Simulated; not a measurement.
# Cu2As2O7, PBE +U: a self-consistent calculation at fixed positions

Program: an electronic-structure code (development build), plane waves with its own PAW datasets. The cell is strained, with displaced atoms. It was generated, and needn't be a real material.

## Input

Lengths are in Å, energies in eV and positions fractional. Keys for the starting density, mixing and convergence are left out.

```yaml
crystal:
  lattice:
    - [3.508688, 4.086815, 0.065303]
    - [3.605444, -4.16979, -0.026737]
    - [1.659752, -0.07043, -4.538497]
  atoms:
    - { symbol: Cu, position: [0.315917, 0.68874, 0.509815] }
    - { symbol: Cu, position: [0.670972, 0.310531, 0.506278] }
    - { symbol: As, position: [0.201343, 0.198328, 0.081894] }
    - { symbol: As, position: [0.799856, 0.790851, 0.895091] }
    - { symbol: O, position: [0.986142, 0.003113, 0.008828] }
    - { symbol: O, position: [0.417746, 0.406438, 0.752988] }
    - { symbol: O, position: [0.583619, 0.607154, 0.222598] }
    - { symbol: O, position: [0.384863, 0.054399, 0.294938] }
    - { symbol: O, position: [0.923589, 0.586052, 0.726069] }
    - { symbol: O, position: [0.615707, 0.924846, 0.704218] }
    - { symbol: O, position: [0.068774, 0.414721, 0.309776] }
kpoints:
  mp_grid: { grid: [4, 4, 4], shift: [0.0, 0.5, 0.5] }
magnetization:
  spin_polarized: true
scf:
  occupations: { method: fermi_dirac }
hamiltonian:
  pseudopotentials: { kind: paw }
  xc: pbe
  hubbard:
    projectors: all-electron-ortho-atomic
    sites: [{ species: Cu, l: d, u: 5.84, j: 0.7 }]
basis:
  ecutwfc: 420
```

## Result

- Free energy: -26923.7326 eV per cell, -2447.6121 eV per atom (its zero depends on the PAW datasets)
- Energy extrapolated to zero smearing: -26923.7322 eV per cell
- Valence electrons: 110
- k-points at the start of the run: 32
- Spin: collinear
- Total spin moment of the cell: about 0.0 μB

Electrons near each atom are the smooth valence density's integral over a sphere (radii in Å: Cu 1.40, As 1.40, O 0.95). The spheres may overlap, only waves up to 11 Å⁻¹ are summed, and the values aren't ionic charges. The spin moments are the program's own, from other spheres that don't overlap.

| Atom | Electrons | Spin moment, μB |
|---|---|---|
| Cu 1 | 18.76 | 0.68 |
| Cu 2 | 18.73 | -0.65 |
| As 3 | 16.13 | 0.00 |
| As 4 | 16.84 | 0.00 |
| O 5 | 6.02 | 0.00 |
| O 6 | 5.77 | 0.01 |
| O 7 | 5.76 | -0.01 |
| O 8 | 5.72 | 0.06 |
| O 9 | 5.73 | 0.05 |
| O 10 | 5.82 | -0.05 |
| O 11 | 5.54 | -0.09 |

Long-wave Fourier components of the smooth valence density, as its integral over the cell times exp(-iG·r), in electrons:

| h k l | d, Å | Re | Im |
|---|---|---|---|
| 0 1 0 | 5.236 | -8.39 | 1.17 |
| 1 0 0 | 5.163 | -9.82 | 0.16 |
| 0 0 1 | 4.547 | -12.6 | 3.12 |
| 1 -1 0 | 4.127 | 6.75 | -0.58 |
| 0 1 1 | 4.034 | 5.90 | -1.55 |
| 1 0 1 | 3.926 | 6.25 | 0.50 |
| 1 1 0 | 3.347 | 2.80 | 0.14 |
| 1 1 1 | 3.275 | -52.3 | -2.30 |
| 1 -1 -1 | 3.091 | 43.2 | -0.72 |
| 1 0 -1 | 3.058 | 36.4 | 1.23 |
| 0 1 -1 | 3.039 | 32.2 | 1.69 |
| 1 -1 1 | 3.022 | 43.5 | 0.48 |
| 0 2 0 | 2.618 | -18.7 | -0.81 |
| 0 2 1 | 2.604 | -2.54 | -5.37 |

This state isn't known to be the ground state.
